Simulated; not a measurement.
# SnLi8O6, r2SCAN: a self-consistent calculation at fixed positions

Program: an electronic-structure code (development build), plane waves with its own PAW datasets. The cell matches entry 1528146 of the Crystallography Open Database, at 1.034 times its volume per atom.

## Input

Lengths are in Å, energies in eV and positions fractional. Keys for the starting density, mixing and convergence are left out.

```yaml
crystal:
  lattice:
    - [2.762152, 4.784184, 0.0]
    - [-2.762152, 4.784184, 0.0]
    - [0.0, -3.189456, 5.145165]
  atoms:
    - { symbol: Sn, position: [0.0, 0.0, 0.0] }
    - { symbol: Li, position: [0.44, 0.11, 0.33] }
    - { symbol: Li, position: [0.78, 0.44, 0.33] }
    - { symbol: Li, position: [0.11, 0.78, 0.33] }
    - { symbol: Li, position: [0.56, 0.89, 0.67] }
    - { symbol: Li, position: [0.22, 0.56, 0.67] }
    - { symbol: Li, position: [0.89, 0.22, 0.67] }
    - { symbol: Li, position: [0.33, 0.33, 0.99] }
    - { symbol: Li, position: [0.67, 0.67, 0.01] }
    - { symbol: O, position: [0.393, 0.773, 0.249] }
    - { symbol: O, position: [0.083, 0.393, 0.249] }
    - { symbol: O, position: [0.773, 0.083, 0.249] }
    - { symbol: O, position: [0.607, 0.227, 0.751] }
    - { symbol: O, position: [0.917, 0.607, 0.751] }
    - { symbol: O, position: [0.227, 0.917, 0.751] }
kpoints:
  mp_grid: { grid: [4, 4, 4], shift: [0.0, 0.0, 0.0] }
magnetization:
  spin_polarized: false
scf:
  occupations: { method: fermi_dirac }
  lower_state_search: "off"
hamiltonian:
  pseudopotentials: { kind: paw }
  xc: r2scan
basis:
  ecutwfc: 500
```

## Result

- Free energy: -11104.6317 eV per cell, -740.3088 eV per atom (its zero depends on the PAW datasets)
- Energy extrapolated to zero smearing: -11104.6317 eV per cell
- Valence electrons: 74
- k-points at the start of the run: 14
- Spin: not polarised

Electrons near each atom are the smooth valence density's integral over a sphere (radii in Å: Sn 1.40, Li 1.40, O 0.95). The spheres may overlap, only waves up to 11 Å⁻¹ are summed, and the values aren't ionic charges.

| Atom | Electrons |
|---|---|
| Sn 1 | 12.58 |
| Li 2 | 4.17 |
| Li 3 | 4.17 |
| Li 4 | 4.17 |
| Li 5 | 4.17 |
| Li 6 | 4.17 |
| Li 7 | 4.17 |
| Li 8 | 2.88 |
| Li 9 | 2.88 |
| O 10 | 5.74 |
| O 11 | 5.74 |
| O 12 | 5.74 |
| O 13 | 5.74 |
| O 14 | 5.74 |
| O 15 | 5.74 |

Long-wave Fourier components of the smooth valence density, as its integral over the cell times exp(-iG·r), in electrons:

| h k l | d, Å | Re | Im |
|---|---|---|---|
| 0 0 1 | 5.145 | 9.08 | 0.00 |
| 1 0 0 | 4.570 | 11.0 | 0.00 |
| 0 1 0 | 4.570 | 11.0 | 0.00 |
| 1 1 -1 | 4.570 | 11.0 | 0.00 |
| 1 0 -1 | 4.066 | 9.00 | 0.00 |
| 0 1 -1 | 4.066 | 9.00 | 0.00 |
| 1 1 0 | 4.066 | 9.00 | 0.00 |
| 1 0 1 | 3.004 | 5.08 | 0.00 |
| 0 1 1 | 3.004 | 5.08 | 0.00 |
| 1 1 -2 | 3.004 | 5.08 | 0.00 |
| 1 2 -1 | 2.762 | -7.06 | 0.00 |
| 1 -1 0 | 2.762 | -7.06 | 0.00 |
| 2 1 -1 | 2.762 | -7.06 | 0.00 |
| 0 1 -2 | 2.594 | 3.04 | 0.00 |

This state isn't known to be the ground state.
